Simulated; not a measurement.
# Ba2Zn2As2F2, r2SCAN: a self-consistent calculation at fixed positions

Program: an electronic-structure code (development build), plane waves with its own PAW datasets. The cell is a known structure type with other elements put in, at an estimated volume. It was generated, and needn't be a real material.

## Input

Lengths are in Å, energies in eV and positions fractional. Keys for the starting density, mixing and convergence are left out.

```yaml
crystal:
  lattice:
    - [4.21544, 0.0, 0.0]
    - [0.0, 4.21544, 0.0]
    - [0.0, 0.0, 9.591907]
  atoms:
    - { symbol: Ba, position: [0.25, 0.25, 0.33177] }
    - { symbol: Ba, position: [0.75, 0.75, 0.66823] }
    - { symbol: Zn, position: [0.25, 0.75, 0.0] }
    - { symbol: Zn, position: [0.75, 0.25, 0.0] }
    - { symbol: As, position: [0.75, 0.75, 0.1491] }
    - { symbol: As, position: [0.25, 0.25, 0.8509] }
    - { symbol: F, position: [0.25, 0.75, 0.5] }
    - { symbol: F, position: [0.75, 0.25, 0.5] }
kpoints:
  mp_grid: { grid: [4, 4, 2], shift: [0.5, 0.5, 0.5] }
magnetization:
  spin_polarized: false
scf:
  occupations: { method: fermi_dirac }
  lower_state_search: "off"
hamiltonian:
  pseudopotentials: { kind: paw }
  xc: r2scan
basis:
  ecutwfc: 500
```

## Result

- Free energy: -29940.1358 eV per cell, -3742.5170 eV per atom (its zero depends on the PAW datasets)
- Energy extrapolated to zero smearing: -29940.1358 eV per cell
- Valence electrons: 88
- k-points at the start of the run: 3
- Spin: not polarised

Electrons near each atom are the smooth valence density's integral over a sphere (radii in Å: Ba 1.40, Zn 1.40, As 1.40, F 0.96). The spheres may overlap, only waves up to 11 Å⁻¹ are summed, and the values aren't ionic charges.

| Atom | Electrons |
|---|---|
| Ba 1 | 7.33 |
| Ba 2 | 7.33 |
| Zn 3 | 11.34 |
| Zn 4 | 11.34 |
| As 5 | 14.30 |
| As 6 | 14.30 |
| F 7 | 6.74 |
| F 8 | 6.74 |

Long-wave Fourier components of the smooth valence density, as its integral over the cell times exp(-iG·r), in electrons:

| h k l | d, Å | Re | Im |
|---|---|---|---|
| 0 0 1 | 9.592 | 17.6 | 0.00 |
| 0 0 2 | 4.796 | 19.3 | 0.00 |
| 0 1 1 | 3.859 | 10.2 | 0.00 |
| 0 1 -1 | 3.859 | -10.2 | 0.00 |
| 1 0 1 | 3.859 | 10.2 | 0.00 |
| 1 0 -1 | 3.859 | -10.2 | 0.00 |
| 0 0 3 | 3.197 | -6.37 | 0.00 |
| 0 1 2 | 3.166 | 26.4 | 0.00 |
| 0 1 -2 | 3.166 | -26.4 | 0.00 |
| 1 0 2 | 3.166 | 26.4 | 0.00 |
| 1 0 -2 | 3.166 | -26.4 | 0.00 |
| 1 1 0 | 2.981 | 0.94 | 0.00 |
| 1 -1 0 | 2.981 | -0.94 | 0.00 |
| 1 1 1 | 2.846 | -2.89 | 0.00 |

This state isn't known to be the ground state.
